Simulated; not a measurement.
# Mn2C2O6, r2SCAN: a self-consistent calculation at fixed positions

Program: an electronic-structure code (development build), plane waves with its own PAW datasets. The cell is strained, with displaced atoms. It was generated, and needn't be a real material.

## Input

Lengths are in Å, energies in eV and positions fractional. Keys for the starting density, mixing and convergence are left out.

```yaml
crystal:
  lattice:
    - [4.917608, 0.003118, -0.005835]
    - [-2.456103, 4.263741, 0.006299]
    - [-0.008174, -2.839265, 5.378538]
  atoms:
    - { symbol: Mn, position: [0.008931, 0.995769, 0.020047] }
    - { symbol: Mn, position: [0.504329, 0.030603, 0.51783] }
    - { symbol: C, position: [0.241284, 0.52717, 0.748354] }
    - { symbol: C, position: [0.70974, 0.490057, 0.247767] }
    - { symbol: O, position: [0.548038, 0.520364, 0.768852] }
    - { symbol: O, position: [0.261748, 0.78439, 0.733154] }
    - { symbol: O, position: [0.999846, 0.215859, 0.734019] }
    - { symbol: O, position: [0.481901, 0.516745, 0.258254] }
    - { symbol: O, position: [0.746755, 0.229847, 0.259102] }
    - { symbol: O, position: [0.010666, 0.810738, 0.236815] }
kpoints:
  mp_grid: { grid: [5, 5, 4], shift: [0.0, 0.5, 0.5] }
magnetization:
  spin_polarized: false
scf:
  occupations: { method: methfessel_paxton, width: 0.0815 }
  lower_state_search: "off"
hamiltonian:
  pseudopotentials: { kind: paw }
  xc: r2scan
basis:
  ecutwfc: 500
```

## Result

- Free energy: -11713.7550 eV per cell, -1171.3755 eV per atom (its zero depends on the PAW datasets)
- Energy extrapolated to zero smearing: -11713.7535 eV per cell
- Valence electrons: 74
- k-points at the start of the run: 50
- Spin: not polarised

Electrons near each atom are the smooth valence density's integral over a sphere (radii in Å: Mn 1.40, C 1.06, O 0.95). The spheres may overlap, only waves up to 11 Å⁻¹ are summed, and the values aren't ionic charges.

| Atom | Electrons |
|---|---|
| Mn 1 | 14.25 |
| Mn 2 | 14.00 |
| C 3 | 5.09 |
| C 4 | 5.22 |
| O 5 | 5.68 |
| O 6 | 5.97 |
| O 7 | 5.81 |
| O 8 | 6.07 |
| O 9 | 5.76 |
| O 10 | 5.69 |

Long-wave Fourier components of the smooth valence density, as its integral over the cell times exp(-iG·r), in electrons:

| h k l | d, Å | Re | Im |
|---|---|---|---|
| 0 0 1 | 5.381 | -0.65 | -0.21 |
| 0 1 -1 | 4.122 | 0.43 | 3.91 |
| 1 0 0 | 4.120 | -0.76 | 0.27 |
| 1 -1 0 | 4.120 | 2.63 | -2.84 |
| 0 1 0 | 3.774 | 12.8 | -0.80 |
| 1 0 -1 | 3.771 | 10.4 | 1.67 |
| 1 -1 1 | 3.762 | 12.8 | -4.18 |
| 1 -1 -1 | 2.933 | 30.4 | 3.47 |
| 0 1 -2 | 2.929 | 27.2 | 4.23 |
| 1 0 1 | 2.929 | 30.0 | -2.33 |
| 0 0 2 | 2.690 | -8.91 | -5.22 |
| 0 1 1 | 2.576 | -0.71 | 2.27 |
| 1 0 -2 | 2.575 | 2.07 | 2.26 |
| 1 -1 2 | 2.569 | -2.36 | -1.32 |

This state isn't known to be the ground state.
